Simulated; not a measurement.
# Se4Nb2Na2, r2SCAN: a self-consistent calculation at fixed positions

Program: an electronic-structure code (development build), plane waves with its own PAW datasets. The cell is a known structure type with other elements put in, at an estimated volume. It was generated, and needn't be a real material.

## Input

Lengths are in Å, energies in eV and positions fractional. Keys for the starting density, mixing and convergence are left out.

```yaml
crystal:
  lattice:
    - [1.733394, 3.002325, 0.0]
    - [-1.733394, 3.002325, 0.0]
    - [0.0, 0.0, 14.954771]
  atoms:
    - { symbol: Se, position: [0.3333, 0.3334, 0.142] }
    - { symbol: Se, position: [0.6666, 0.6667, 0.642] }
    - { symbol: Se, position: [0.3333, 0.3334, 0.358] }
    - { symbol: Se, position: [0.6667, 0.6667, 0.858] }
    - { symbol: Nb, position: [0.0, 0.0, 0.25] }
    - { symbol: Nb, position: [0.0, 0.0, 0.75] }
    - { symbol: Na, position: [0.0, 0.0, 0.0] }
    - { symbol: Na, position: [0.0, 0.0, 0.5] }
kpoints:
  mp_grid: { grid: [6, 6, 2], shift: [0.0, 0.0, 0.5] }
magnetization:
  spin_polarized: false
scf:
  occupations: { method: fermi_dirac }
  lower_state_search: "off"
hamiltonian:
  pseudopotentials: { kind: paw }
  xc: r2scan
basis:
  ecutwfc: 500
```

## Result

- Free energy: -34026.3320 eV per cell, -4253.2915 eV per atom (its zero depends on the PAW datasets)
- Energy extrapolated to zero smearing: -34026.3304 eV per cell
- Valence electrons: 108
- k-points at the start of the run: 21
- Spin: not polarised

Electrons near each atom are the smooth valence density's integral over a sphere (radii in Å: Se 1.40, Nb 1.40, Na 1.40). The spheres may overlap, only waves up to 11 Å⁻¹ are summed, and the values aren't ionic charges.

| Atom | Electrons |
|---|---|
| Se 1 | 15.31 |
| Se 2 | 15.31 |
| Se 3 | 15.31 |
| Se 4 | 15.31 |
| Nb 5 | 11.51 |
| Nb 6 | 11.51 |
| Na 7 | 8.28 |
| Na 8 | 8.28 |

Long-wave Fourier components of the smooth valence density, as the integral over the cell of the density times exp(-iG·r), in electrons:

| h k l | d, Å | Re | Im |
|---|---|---|---|
| 0 0 2 | 7.477 | -19.0 | 0.00 |
| 0 0 4 | 3.739 | -14.1 | 0.00 |
| 0 1 0 | 3.002 | 5.00 | 0.01 |
| 1 1 0 | 3.002 | 5.01 | 0.00 |
| 1 0 0 | 3.002 | 5.01 | 0.00 |
| 0 1 1 | 2.944 | -29.1 | 0.01 |
| 0 1 -1 | 2.944 | 29.1 | -0.01 |
| 1 1 1 | 2.944 | 29.1 | 0.00 |
| 1 1 -1 | 2.944 | -29.1 | 0.01 |
| 1 0 1 | 2.944 | -29.1 | 0.00 |
| 1 0 -1 | 2.944 | 29.1 | 0.01 |
| 0 1 2 | 2.786 | 4.93 | 0.00 |
| 0 1 -2 | 2.786 | 4.93 | 0.00 |
| 1 1 2 | 2.786 | 4.92 | -0.01 |

This state isn't known to be the ground state.
